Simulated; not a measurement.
# Ca2O6NH3, PBE: a self-consistent calculation at fixed positions

Program: an electronic-structure code (development build), plane waves with its own PAW datasets. The cell is a known structure type with other elements put in, at an estimated volume. It was generated, and needn't be a real material.

## Input

Lengths are in Å, energies in eV and positions fractional. Keys for the starting density, mixing and convergence are left out.

```yaml
crystal:
  lattice:
    - [3.196817, 5.537047, 0.0]
    - [-3.196817, 5.537047, 0.0]
    - [0.0, 0.0, 3.445303]
  atoms:
    - { symbol: Ca, position: [0.6667, 0.6666, 0.0] }
    - { symbol: Ca, position: [0.3333, 0.3334, 0.0] }
    - { symbol: O, position: [0.0, 0.19, 0.0] }
    - { symbol: O, position: [0.19, 0.81, 0.0] }
    - { symbol: O, position: [0.81, 0.0, 0.0] }
    - { symbol: "N", position: [0.0, 0.0, 0.0] }
    - { symbol: O, position: [0.4532, 0.0, 0.5] }
    - { symbol: O, position: [0.0, 0.5468, 0.5] }
    - { symbol: O, position: [0.5468, 0.4532, 0.5] }
    - { symbol: H, position: [0.306194, 0.000237, 0.5] }
    - { symbol: H, position: [0.000237, 0.693569, 0.5] }
    - { symbol: H, position: [0.693569, 0.306194, 0.5] }
kpoints:
  mp_grid: { grid: [3, 3, 5], shift: [0.0, 0.0, 0.0] }
magnetization:
  spin_polarized: false
scf:
  occupations: { method: fermi_dirac }
  lower_state_search: "off"
hamiltonian:
  pseudopotentials: { kind: paw }
  xc: pbe
basis:
  ecutwfc: 420
```

## Result

- Free energy: -7473.4738 eV per cell, -622.7895 eV per atom (its zero depends on the PAW datasets)
- Energy extrapolated to zero smearing: -7473.4738 eV per cell
- Valence electrons: 64
- k-points at the start of the run: 15
- Spin: not polarised

Electrons near each atom are the smooth valence density's integral over a sphere (radii in Å: Ca 1.40, O 0.95, N 1.02, H 0.66). The spheres may overlap, only waves up to 11 Å⁻¹ are summed, and the values aren't ionic charges.

| Atom | Electrons |
|---|---|
| Ca 1 | 8.40 |
| Ca 2 | 8.40 |
| O 3 | 6.09 |
| O 4 | 6.09 |
| O 5 | 6.09 |
| N 6 | 7.21 |
| O 7 | 5.86 |
| O 8 | 5.86 |
| O 9 | 5.86 |
| H 10 | 1.15 |
| H 11 | 1.15 |
| H 12 | 1.15 |

Long-wave Fourier components of the smooth valence density, as its integral over the cell times exp(-iG·r), in electrons:

| h k l | d, Å | Re | Im |
|---|---|---|---|
| 0 1 0 | 5.537 | 0.65 | 0.00 |
| 1 0 0 | 5.537 | 0.66 | 0.00 |
| 1 1 0 | 5.537 | 0.66 | 0.00 |
| 0 0 1 | 3.445 | 13.6 | 0.00 |
| 1 -1 0 | 3.197 | 8.90 | -1.43 |
| 1 2 0 | 3.197 | 8.90 | -1.43 |
| 2 1 0 | 3.197 | 8.90 | 1.43 |
| 0 1 1 | 2.925 | 8.95 | 0.00 |
| 0 1 -1 | 2.925 | 8.95 | 0.00 |
| 1 0 1 | 2.925 | 8.95 | 0.00 |
| 1 0 -1 | 2.925 | 8.95 | 0.00 |
| 1 1 1 | 2.925 | 8.95 | 0.00 |
| 1 1 -1 | 2.925 | 8.95 | 0.00 |
| 0 2 0 | 2.768 | 6.68 | 0.00 |

This state isn't known to be the ground state.
